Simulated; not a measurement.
# CsZn4As3, PBE: a self-consistent calculation at fixed positions

Program: an electronic-structure code (development build), plane waves with its own PAW datasets. The cell matches entry 4326066 of the Crystallography Open Database, at 0.991 times its volume per atom.

## Input

Lengths are in Å, energies in eV and positions fractional. Keys for the starting density, mixing and convergence are left out.

```yaml
crystal:
  lattice:
    - [4.16645, 0.0, 0.0]
    - [0.0, 4.16645, 0.0]
    - [0.0, 0.0, 10.539507]
  atoms:
    - { symbol: Cs, position: [0.0, 0.0, 0.5] }
    - { symbol: Zn, position: [0.0, 0.5, 0.15487] }
    - { symbol: Zn, position: [0.5, 0.0, 0.15487] }
    - { symbol: Zn, position: [0.0, 0.5, 0.84513] }
    - { symbol: Zn, position: [0.5, 0.0, 0.84513] }
    - { symbol: As, position: [0.5, 0.5, 0.28373] }
    - { symbol: As, position: [0.5, 0.5, 0.71627] }
    - { symbol: As, position: [0.0, 0.0, 0.0] }
kpoints:
  mp_grid: { grid: [4, 4, 2], shift: [0.0, 0.0, 0.0] }
magnetization:
  spin_polarized: false
scf:
  occupations: { method: fermi_dirac }
  lower_state_search: "off"
hamiltonian:
  pseudopotentials: { kind: paw }
  xc: pbe
basis:
  ecutwfc: 420
```

## Result

- Free energy: -33517.4826 eV per cell, -4189.6853 eV per atom (its zero depends on the PAW datasets)
- Energy extrapolated to zero smearing: -33517.4660 eV per cell
- Valence electrons: 102
- k-points at the start of the run: 12
- Spin: not polarised

Electrons near each atom are the smooth valence density's integral over a sphere (radii in Å: Cs 1.40, Zn 1.40, As 1.40). The spheres may overlap, only waves up to 11 Å⁻¹ are summed, and the values aren't ionic charges.

| Atom | Electrons |
|---|---|
| Cs 1 | 6.73 |
| Zn 2 | 11.32 |
| Zn 3 | 11.32 |
| Zn 4 | 11.32 |
| Zn 5 | 11.32 |
| As 6 | 14.24 |
| As 7 | 14.24 |
| As 8 | 14.30 |

Long-wave Fourier components of the smooth valence density, as its integral over the cell times exp(-iG·r), in electrons:

| h k l | d, Å | Re | Im |
|---|---|---|---|
| 0 0 1 | 10.540 | 26.3 | 0.00 |
| 0 0 2 | 5.270 | -20.1 | 0.00 |
| 0 1 0 | 4.166 | -7.29 | 0.00 |
| 1 0 0 | 4.166 | -7.29 | 0.00 |
| 0 1 1 | 3.875 | 12.1 | 0.00 |
| 0 1 -1 | 3.875 | 12.1 | 0.00 |
| 1 0 1 | 3.875 | 12.1 | 0.00 |
| 1 0 -1 | 3.875 | 12.1 | 0.00 |
| 0 0 3 | 3.513 | -15.1 | 0.00 |
| 0 1 2 | 3.268 | 33.6 | 0.00 |
| 0 1 -2 | 3.268 | 33.6 | 0.00 |
| 1 0 2 | 3.268 | 33.6 | 0.00 |
| 1 0 -2 | 3.268 | 33.6 | 0.00 |
| 1 1 0 | 2.946 | -0.49 | 0.00 |

This state isn't known to be the ground state.
